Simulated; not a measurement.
# CoAlF5, r2SCAN: a self-consistent calculation at fixed positions

Program: an electronic-structure code (development build), plane waves with its own PAW datasets. The cell is a known structure type with other elements put in, then strained and with its atoms displaced. It was generated, and needn't be a real material.

## Input

Lengths are in Å, energies in eV and positions fractional. Keys for the starting density, mixing and convergence are left out.

```yaml
crystal:
  lattice:
    - [-0.017514, -0.003515, 3.464715]
    - [3.679886, -3.057155, 1.717135]
    - [3.700607, 3.060995, -1.753709]
  atoms:
    - { symbol: Co, position: [0.989041, 0.048282, 0.016363] }
    - { symbol: Al, position: [0.014776, 0.494492, 0.504079] }
    - { symbol: F, position: [0.023669, 0.701974, 0.743289] }
    - { symbol: F, position: [0.963922, 0.232186, 0.278579] }
    - { symbol: F, position: [0.475784, 0.514013, 0.49236] }
    - { symbol: F, position: [0.705795, 0.806018, 0.209574] }
    - { symbol: F, position: [0.28195, 0.202205, 0.789519] }
kpoints:
  mp_grid: { grid: [6, 4, 4], shift: [0.0, 0.5, 0.5] }
magnetization:
  spin_polarized: true
  magnetic_field: -8.05
scf:
  occupations: { method: fermi_dirac }
hamiltonian:
  pseudopotentials: { kind: paw }
  xc: r2scan
basis:
  ecutwfc: 500
```

## Result

- Free energy: -9726.8802 eV per cell, -1389.5543 eV per atom (its zero depends on the PAW datasets)
- Energy extrapolated to zero smearing: -9726.8801 eV per cell
- Valence electrons: 55
- k-points at the start of the run: 48
- Spin: collinear
- Total spin moment of the cell: about -3.0 μB

Electrons near each atom are the smooth valence density's integral over a sphere (radii in Å: Co 1.39, Al 1.40, F 0.96). The spheres may overlap, only waves up to 11 Å⁻¹ are summed, and the values aren't ionic charges. The spin moments are the program's own, from other spheres that don't overlap.

| Atom | Electrons | Spin moment, μB |
|---|---|---|
| Co 1 | 16.74 | -2.38 |
| Al 2 | 5.77 | 0.00 |
| F 3 | 6.84 | -0.01 |
| F 4 | 6.92 | -0.07 |
| F 5 | 6.91 | 0.00 |
| F 6 | 6.79 | -0.05 |
| F 7 | 6.83 | -0.05 |

Long-wave Fourier components of the smooth valence density, as its integral over the cell times exp(-iG·r), in electrons:

| h k l | d, Å | Re | Im |
|---|---|---|---|
| 0 0 1 | 4.711 | 8.51 | -1.59 |
| 0 1 0 | 4.706 | 9.08 | -4.04 |
| 0 1 1 | 3.690 | 19.4 | -7.53 |
| 1 0 -1 | 3.148 | 2.99 | 2.00 |
| 1 1 0 | 3.124 | 7.19 | -2.37 |
| 0 1 -1 | 3.057 | 19.6 | 0.11 |
| 1 1 -1 | 3.017 | 13.8 | 1.56 |
| 1 0 0 | 3.012 | 15.5 | 0.27 |
| 0 0 2 | 2.356 | -1.94 | -0.62 |
| 0 2 0 | 2.353 | -2.30 | -10.4 |
| 1 0 -2 | 2.346 | -5.09 | 1.15 |
| 1 -1 -1 | 2.343 | -6.38 | 4.80 |
| 1 2 0 | 2.325 | -7.47 | -9.54 |
| 1 1 1 | 2.324 | -5.11 | -5.87 |

This state isn't known to be the ground state.
